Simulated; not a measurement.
# B2O6Li2Cd2, r2SCAN: a self-consistent calculation at fixed positions

Program: an electronic-structure code (development build), plane waves with its own PAW datasets. The cell is a known structure type with other elements put in, at an estimated volume, with no exact symmetry. It was generated, and needn't be a real material.

## Input

Lengths are in Å, energies in eV and positions fractional. Keys for the starting density, mixing and convergence are left out.

```yaml
crystal:
  lattice:
    - [2.03432289, 3.82837483, 2.70546279]
    - [6.32692458, -0.07691496, 0.06774676]
    - [-0.09398319, 0.06716792, -5.27943934]
  atoms:
    - { symbol: B, position: [0.195723, 0.746871, 0.930936] }
    - { symbol: B, position: [0.802418, 0.264866, 0.067204] }
    - { symbol: O, position: [0.376542, 0.818314, 0.86081] }
    - { symbol: O, position: [0.620949, 0.18812, 0.155613] }
    - { symbol: O, position: [0.267551, 0.712364, 0.216766] }
    - { symbol: O, position: [0.729774, 0.302987, 0.774946] }
    - { symbol: Li, position: [0.444248, 0.323485, 0.359931] }
    - { symbol: Li, position: [0.561418, 0.677032, 0.607368] }
    - { symbol: Cd, position: [0.152095, 0.254372, 0.747371] }
    - { symbol: Cd, position: [0.845919, 0.768651, 0.263023] }
    - { symbol: O, position: [0.027824, 0.324776, 0.278429] }
    - { symbol: O, position: [0.963474, 0.685871, 0.717463] }
kpoints:
  mp_grid: { grid: [5, 3, 4], shift: [0.5, 0.0, 0.5] }
magnetization:
  spin_polarized: false
scf:
  occupations: { method: fermi_dirac, width: 0.0211 }
  lower_state_search: "off"
hamiltonian:
  pseudopotentials: { kind: paw }
  xc: r2scan
basis:
  ecutwfc: 500
```

## Result

- Free energy: -20680.5330 eV per cell, -1723.3778 eV per atom (its zero depends on the PAW datasets)
- Energy extrapolated to zero smearing: -20680.5330 eV per cell
- Valence electrons: 88
- k-points at the start of the run: 30
- Spin: not polarised

Electrons near each atom are the smooth valence density's integral over a sphere (radii in Å: B 1.15, O 0.95, Li 1.40, Cd 1.40). The spheres may overlap, only waves up to 11 Å⁻¹ are summed, and the values aren't ionic charges.

| Atom | Electrons |
|---|---|
| B 1 | 5.68 |
| B 2 | 5.34 |
| O 3 | 5.91 |
| O 4 | 5.87 |
| O 5 | 5.94 |
| O 6 | 5.90 |
| Li 7 | 4.15 |
| Li 8 | 4.11 |
| Cd 9 | 18.80 |
| Cd 10 | 18.79 |
| O 11 | 5.97 |
| O 12 | 5.96 |

Long-wave Fourier components of the smooth valence density, as its integral over the cell times exp(-iG·r), in electrons:

| h k l | d, Å | Re | Im |
|---|---|---|---|
| 0 1 0 | 5.659 | -4.35 | 0.14 |
| 0 0 1 | 4.369 | 4.82 | -0.57 |
| 1 0 -1 | 4.365 | -23.8 | -2.38 |
| 1 1 0 | 4.195 | -13.8 | 1.13 |
| 1 1 -1 | 4.027 | -13.8 | 0.45 |
| 0 1 1 | 3.921 | 23.6 | -2.97 |
| 1 0 0 | 3.886 | 16.2 | 0.37 |
| 0 1 -1 | 3.128 | -14.3 | 1.24 |
| 1 -1 -1 | 3.075 | -5.11 | 0.67 |
| 1 2 0 | 3.017 | -14.1 | 2.63 |
| 0 2 0 | 2.829 | -48.9 | 5.21 |
| 1 2 -1 | 2.739 | 9.05 | -0.62 |
| 1 -1 0 | 2.691 | 4.26 | 0.76 |
| 0 2 1 | 2.671 | -1.33 | 0.65 |

This state isn't known to be the ground state.
